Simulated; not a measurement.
# K2Al2F8, r2SCAN: a self-consistent calculation at fixed positions

Program: an electronic-structure code (development build), plane waves with its own PAW datasets. The cell is a slab in vacuum. It was generated, and needn't be a real material.

## Input

Lengths are in Å, energies in eV and positions fractional. Keys for the starting density, mixing and convergence are left out.

```yaml
crystal:
  lattice:
    - [6.303008, 0.0, 0.0]
    - [0.091383, -4.913745, 0.0]
    - [0.0, 0.0, 21.13170709]
  atoms:
    - { symbol: K, position: [0.51057, 0.49531, 0.40345256] }
    - { symbol: K, position: [0.508401, 0.994849, 0.51695996] }
    - { symbol: Al, position: [0.001764, 0.99342, 0.40575294] }
    - { symbol: Al, position: [0.021611, 0.482965, 0.51879587] }
    - { symbol: F, position: [0.017025, 0.808201, 0.4762002] }
    - { symbol: F, position: [0.021287, 0.2769, 0.45707082] }
    - { symbol: F, position: [0.039251, 0.214959, 0.57578341] }
    - { symbol: F, position: [0.019371, 0.692983, 0.59776085] }
    - { symbol: F, position: [0.288758, 0.008689, 0.40432149] }
    - { symbol: F, position: [0.738764, 0.515414, 0.52621888] }
    - { symbol: F, position: [0.699483, 0.998675, 0.40223916] }
    - { symbol: F, position: [0.290933, 0.498447, 0.52300248] }
kpoints:
  mp_grid: { grid: [3, 4, 1], shift: [0.0, 0.0, 0.0] }
magnetization:
  spin_polarized: false
scf:
  occupations: { method: fermi_dirac, width: 0.0111 }
  lower_state_search: "off"
hamiltonian:
  pseudopotentials: { kind: paw }
  xc: r2scan
efield:
  axis: 3
  dipole_correction: true
  amplitude: 0.11
basis:
  ecutwfc: 500
```

## Result

- Free energy: -10655.0331 eV per cell, -887.9194 eV per atom (its zero depends on the PAW datasets)
- Energy extrapolated to zero smearing: -10655.0321 eV per cell
- Valence electrons: 80
- k-points at the start of the run: 7
- Spin: not polarised

Electrons near each atom are the smooth valence density's integral over a sphere (radii in Å: K 1.40, Al 1.40, F 0.96). The spheres may overlap, only waves up to 11 Å⁻¹ are summed, and the values aren't ionic charges.

| Atom | Electrons |
|---|---|
| K 1 | 7.81 |
| K 2 | 7.80 |
| Al 3 | 3.60 |
| Al 4 | 5.37 |
| F 5 | 6.85 |
| F 6 | 6.90 |
| F 7 | 6.67 |
| F 8 | 6.57 |
| F 9 | 6.75 |
| F 10 | 6.77 |
| F 11 | 6.72 |
| F 12 | 6.81 |

Long-wave Fourier components of the smooth valence density, as the integral over the cell of the density times exp(-iG·r), in electrons:

| h k l | d, Å | Re | Im |
|---|---|---|---|
| 0 0 1 | 21.132 | -72.0 | -6.61 |
| 0 0 2 | 10.566 | 51.3 | 9.73 |
| 0 0 3 | 7.044 | -25.6 | -7.88 |
| 1 0 0 | 6.302 | 9.15 | -3.38 |
| 1 0 1 | 6.039 | -7.59 | 11.7 |
| 1 0 -1 | 6.039 | -9.51 | -5.49 |
| 1 0 2 | 5.412 | 5.46 | -15.6 |
| 1 0 -2 | 5.412 | 8.30 | 10.8 |
| 0 0 4 | 5.283 | 3.47 | 2.13 |
| 0 1 0 | 4.914 | 0.35 | -0.40 |
| 0 1 1 | 4.786 | -1.09 | -5.93 |
| 0 1 -1 | 4.786 | 2.36 | 7.08 |
| 1 0 3 | 4.697 | -3.29 | 12.6 |
| 1 0 -3 | 4.697 | -5.53 | -9.93 |

This state isn't known to be the ground state.
